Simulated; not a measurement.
# RuSr2H, r2SCAN: a self-consistent calculation at fixed positions

Program: an electronic-structure code (development build), plane waves with its own PAW datasets. The cell is a known structure type with other elements put in, at an estimated volume. It was generated, and needn't be a real material.

## Input

Lengths are in Å, energies in eV and positions fractional. Keys for the starting density, mixing and convergence are left out.

```yaml
crystal:
  lattice:
    - [3.917711, 0.0, 0.0]
    - [-1.958855, 3.392839, 0.0]
    - [0.0, -2.261889, 6.647263]
  atoms:
    - { symbol: Ru, position: [0.5, 0.0, 0.5] }
    - { symbol: Sr, position: [0.24004, 0.48008, 0.72012] }
    - { symbol: Sr, position: [0.75996, 0.51992, 0.27988] }
    - { symbol: H, position: [0.0, 0.0, 0.0] }
kpoints:
  mp_grid: { grid: [5, 6, 3], shift: [0.5, 0.5, 0.5] }
magnetization:
  spin_polarized: false
scf:
  occupations: { method: cold, width: 0.0147 }
  lower_state_search: "off"
hamiltonian:
  pseudopotentials: { kind: paw }
  xc: r2scan
basis:
  ecutwfc: 500
```

## Result

- Free energy: -13014.4678 eV per cell, -3253.6170 eV per atom (its zero depends on the PAW datasets)
- Energy extrapolated to zero smearing: -13014.4677 eV per cell
- Valence electrons: 37
- k-points at the start of the run: 45
- Spin: not polarised

Electrons near each atom are the smooth valence density's integral over a sphere (radii in Å: Ru 1.40, Sr 1.40, H 0.66). The spheres may overlap, only waves up to 11 Å⁻¹ are summed, and the values aren't ionic charges.

| Atom | Electrons |
|---|---|
| Ru 1 | 15.47 |
| Sr 2 | 8.30 |
| Sr 3 | 8.30 |
| H 4 | 0.59 |

Long-wave Fourier components of the smooth valence density, as its integral over the cell times exp(-iG·r), in electrons:

| h k l | d, Å | Re | Im |
|---|---|---|---|
| 0 0 1 | 6.647 | -16.6 | 0.00 |
| 1 0 0 | 3.345 | -9.24 | 0.00 |
| 0 1 -1 | 3.345 | -9.25 | 0.00 |
| 1 -1 0 | 3.345 | -9.27 | 0.00 |
| 0 0 2 | 3.324 | 1.82 | 0.00 |
| 1 0 -1 | 3.212 | 1.33 | 0.00 |
| 0 1 0 | 3.212 | 1.32 | 0.00 |
| 1 -1 1 | 3.212 | 1.35 | 0.00 |
| 0 1 -2 | 2.805 | 18.3 | 0.00 |
| 1 0 1 | 2.805 | 18.2 | 0.00 |
| 1 -1 -1 | 2.805 | 18.3 | 0.00 |
| 0 1 1 | 2.584 | -5.41 | 0.00 |
| 1 0 -2 | 2.584 | -5.42 | 0.00 |
| 1 -1 2 | 2.584 | -5.44 | 0.00 |

This state isn't known to be the ground state.
